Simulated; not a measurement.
# HgO2K2, r2SCAN: a self-consistent calculation at fixed positions

Program: an electronic-structure code (development build), plane waves with its own PAW datasets. The cell is strained, with displaced atoms. It was generated, and needn't be a real material.

## Input

Lengths are in Å, energies in eV and positions fractional. Keys for the starting density, mixing and convergence are left out.

```yaml
crystal:
  lattice:
    - [0.134569, 4.025276, -0.022023]
    - [3.937499, 0.134569, 0.056105]
    - [1.936033, 2.119176, -6.965808]
  atoms:
    - { symbol: Hg, position: [0.972367, 0.989478, 0.028112] }
    - { symbol: O, position: [0.185989, 0.16539, 0.721616] }
    - { symbol: O, position: [0.867509, 0.822626, 0.275621] }
    - { symbol: K, position: [0.383893, 0.402426, 0.313726] }
    - { symbol: K, position: [0.717502, 0.706892, 0.645899] }
kpoints:
  mp_grid: { grid: [5, 5, 3], shift: [0.5, 0.5, 0.0] }
magnetization:
  spin_polarized: false
scf:
  occupations: { method: fermi_dirac }
  lower_state_search: "off"
hamiltonian:
  pseudopotentials: { kind: paw }
  xc: r2scan
basis:
  ecutwfc: 500
```

## Result

- Free energy: -18049.3910 eV per cell, -3609.8782 eV per atom (its zero depends on the PAW datasets)
- Energy extrapolated to zero smearing: -18049.3910 eV per cell
- Valence electrons: 50
- k-points at the start of the run: 38
- Spin: not polarised

Electrons near each atom are the smooth valence density's integral over a sphere (radii in Å: Hg 1.40, O 0.95, K 1.40). The spheres may overlap, only waves up to 11 Å⁻¹ are summed, and the values aren't ionic charges.

| Atom | Electrons |
|---|---|
| Hg 1 | 19.17 |
| O 2 | 5.52 |
| O 3 | 5.84 |
| K 4 | 7.88 |
| K 5 | 7.86 |

Long-wave Fourier components of the smooth valence density, as the integral over the cell of the density times exp(-iG·r), in electrons:

| h k l | d, Å | Re | Im |
|---|---|---|---|
| 0 0 1 | 6.980 | 7.94 | -4.03 |
| 1 0 1 | 3.874 | 16.4 | -0.09 |
| 1 0 0 | 3.849 | 14.3 | 3.52 |
| 0 1 0 | 3.812 | 13.0 | 3.49 |
| 0 1 1 | 3.754 | 17.7 | -0.16 |
| 0 0 2 | 3.490 | -2.02 | -6.39 |
| 1 0 2 | 3.060 | 15.5 | -1.80 |
| 0 1 -1 | 3.046 | 12.6 | -1.89 |
| 1 0 -1 | 3.023 | 12.6 | 1.39 |
| 0 1 2 | 2.960 | 15.1 | -4.73 |
| 1 1 1 | 2.910 | 28.8 | -5.21 |
| 1 -1 0 | 2.719 | 28.6 | -0.25 |
| 1 1 0 | 2.698 | 3.87 | 5.64 |
| 1 1 2 | 2.674 | 7.60 | 0.60 |

This state isn't known to be the ground state.
